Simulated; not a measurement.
# Cu2P4O8, PBE: a self-consistent calculation at fixed positions

Program: an electronic-structure code (development build), plane waves with its own PAW datasets. The cell is a known structure type with other elements put in, then strained and with its atoms displaced. It was generated, and needn't be a real material.

## Input

Lengths are in Å, energies in eV and positions fractional. Keys for the starting density, mixing and convergence are left out.

```yaml
crystal:
  lattice:
    - [-3.218654, 3.210464, 4.14688]
    - [3.23695, -3.22431, 4.17178]
    - [3.224245, 3.2299, -4.157607]
  atoms:
    - { symbol: Cu, position: [0.146594, 0.875688, 0.249157] }
    - { symbol: Cu, position: [0.871811, 0.130164, 0.757685] }
    - { symbol: P, position: [0.005505, 0.502428, 0.49823] }
    - { symbol: P, position: [0.528359, 0.518168, 0.530501] }
    - { symbol: P, position: [0.484032, 0.497303, 0.989365] }
    - { symbol: P, position: [0.498098, 0.005297, 0.003294] }
    - { symbol: O, position: [0.70606, 0.21845, 0.458006] }
    - { symbol: O, position: [0.249976, 0.282658, 0.526693] }
    - { symbol: O, position: [0.269654, 0.248806, 0.030526] }
    - { symbol: O, position: [0.257863, 0.727815, 0.978938] }
    - { symbol: O, position: [0.279051, 0.742471, 0.540189] }
    - { symbol: O, position: [0.752085, 0.275737, 0.022877] }
    - { symbol: O, position: [0.715254, 0.748254, 0.971713] }
    - { symbol: O, position: [0.75102, 0.709508, 0.460952] }
kpoints:
  mp_grid: { grid: [4, 4, 4], shift: [0.5, 0.5, 0.0] }
magnetization:
  spin_polarized: false
scf:
  occupations: { method: fermi_dirac }
  lower_state_search: "off"
hamiltonian:
  pseudopotentials: { kind: paw }
  xc: pbe
basis:
  ecutwfc: 420
```

## Result

- Free energy: -20798.8638 eV per cell, -1485.6331 eV per atom (its zero depends on the PAW datasets)
- Energy extrapolated to zero smearing: -20798.6936 eV per cell
- Valence electrons: 106
- k-points at the start of the run: 32
- Spin: not polarised

Electrons near each atom are the smooth valence density's integral over a sphere (radii in Å: Cu 1.40, P 1.39, O 0.95). The spheres may overlap, only waves up to 11 Å⁻¹ are summed, and the values aren't ionic charges.

| Atom | Electrons |
|---|---|
| Cu 1 | 18.40 |
| Cu 2 | 18.57 |
| P 3 | 4.37 |
| P 4 | 4.33 |
| P 5 | 4.34 |
| P 6 | 4.37 |
| O 7 | 5.54 |
| O 8 | 5.56 |
| O 9 | 5.53 |
| O 10 | 5.59 |
| O 11 | 5.58 |
| O 12 | 5.55 |
| O 13 | 5.56 |
| O 14 | 5.56 |

Long-wave Fourier components of the smooth valence density, as its integral over the cell times exp(-iG·r), in electrons:

| h k l | d, Å | Re | Im |
|---|---|---|---|
| 0 1 0 | 5.114 | 14.0 | -0.23 |
| 0 1 -1 | 5.101 | -13.3 | 0.48 |
| 1 0 -1 | 5.092 | 15.9 | -0.89 |
| 1 0 0 | 5.084 | 11.2 | -1.36 |
| 0 0 1 | 4.565 | 1.20 | -0.01 |
| 1 -1 0 | 4.557 | -3.18 | 1.18 |
| 1 1 -1 | 4.159 | 3.11 | -2.78 |
| 1 -1 -1 | 3.231 | 31.0 | -0.54 |
| 1 -1 1 | 3.220 | -31.1 | 2.26 |
| 0 2 -1 | 3.081 | -29.7 | 2.55 |
| 1 1 0 | 3.076 | 28.9 | -2.02 |
| 1 1 -2 | 3.074 | -29.2 | 2.13 |
| 2 0 -1 | 3.064 | 28.6 | -2.12 |
| 0 1 1 | 2.732 | 19.8 | -1.42 |

This state isn't known to be the ground state.
